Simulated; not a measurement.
# YbP2Ni2, a composed functional: a self-consistent calculation at fixed positions

Program: an electronic-structure code (development build), plane waves with its own PAW datasets. The cell is strained, with displaced atoms. It was generated, and needn't be a real material.

## Input

Lengths are in Å, energies in eV and positions fractional. Keys for the starting density, mixing and convergence are left out.

```yaml
crystal:
  lattice:
    - [-0.009954, 3.795403, -0.023663]
    - [3.863269, -0.009954, 0.076898]
    - [1.833125, 1.921506, -4.725969]
  atoms:
    - { symbol: Yb, position: [0.994725, 0.993329, 0.002642] }
    - { symbol: P, position: [0.361024, 0.375318, 0.251655] }
    - { symbol: P, position: [0.630269, 0.644762, 0.751418] }
    - { symbol: Ni, position: [0.742006, 0.23829, 0.507891] }
    - { symbol: Ni, position: [0.243444, 0.743127, 0.508448] }
kpoints:
  mp_grid: { grid: [3, 3, 2], shift: [0, 0, 0] }
magnetization:
  spin_polarized: false
scf:
  occupations: { method: fermi_dirac, width: 0.057 }
hamiltonian:
  pseudopotentials: { kind: paw }
  xc:
    exchange: pbe
    correlation: pbe
    exx: { coeff: 0.497, omega: 0.319 }
basis:
  ecutwfc: 420
```

## Result

The hybrid ran on the mesh above. Its free energy and density were then corrected to a 5×5×4 mesh, by adding the change that a PBE run showed between the two meshes.

- Free energy: -26982.4356 eV per cell, -5396.4871 eV per atom (its zero depends on the PAW datasets)
- Valence electrons: 70
- k-points at the start of the run: 10
- Spin: not polarised

Electrons near each atom are the smooth valence density's integral over a sphere (radii in Å: Yb 1.40, P 1.39, Ni 1.38). The spheres may overlap, only waves up to 11 Å⁻¹ are summed, and the values aren't ionic charges.

| Atom | Electrons |
|---|---|
| Yb 1 | 22.33 |
| P 2 | 4.95 |
| P 3 | 5.04 |
| Ni 4 | 18.35 |
| Ni 5 | 18.36 |

Long-wave Fourier components of the smooth valence density, as its integral over the cell times exp(-iG·r), in electrons:

| h k l | d, Å | Re | Im |
|---|---|---|---|
| 0 0 1 | 4.750 | -11.8 | 1.31 |
| 0 1 0 | 3.627 | 15.5 | 1.01 |
| 1 0 1 | 3.539 | 14.7 | 0.24 |
| 0 1 1 | 3.529 | 14.0 | 0.72 |
| 1 0 0 | 3.510 | 14.8 | 0.51 |
| 1 -1 0 | 2.713 | -7.88 | 0.46 |
| 1 1 1 | 2.700 | -7.91 | -0.61 |
| 0 1 -1 | 2.497 | 15.9 | 0.73 |
| 1 0 2 | 2.446 | 15.5 | 0.02 |
| 1 0 -1 | 2.417 | 15.7 | 0.77 |
| 0 1 2 | 2.402 | 15.9 | 0.00 |
| 1 -1 1 | 2.394 | 38.4 | -1.93 |
| 0 0 2 | 2.375 | 36.2 | -2.91 |
| 1 1 0 | 2.367 | 37.7 | 3.58 |

This state isn't known to be the ground state.
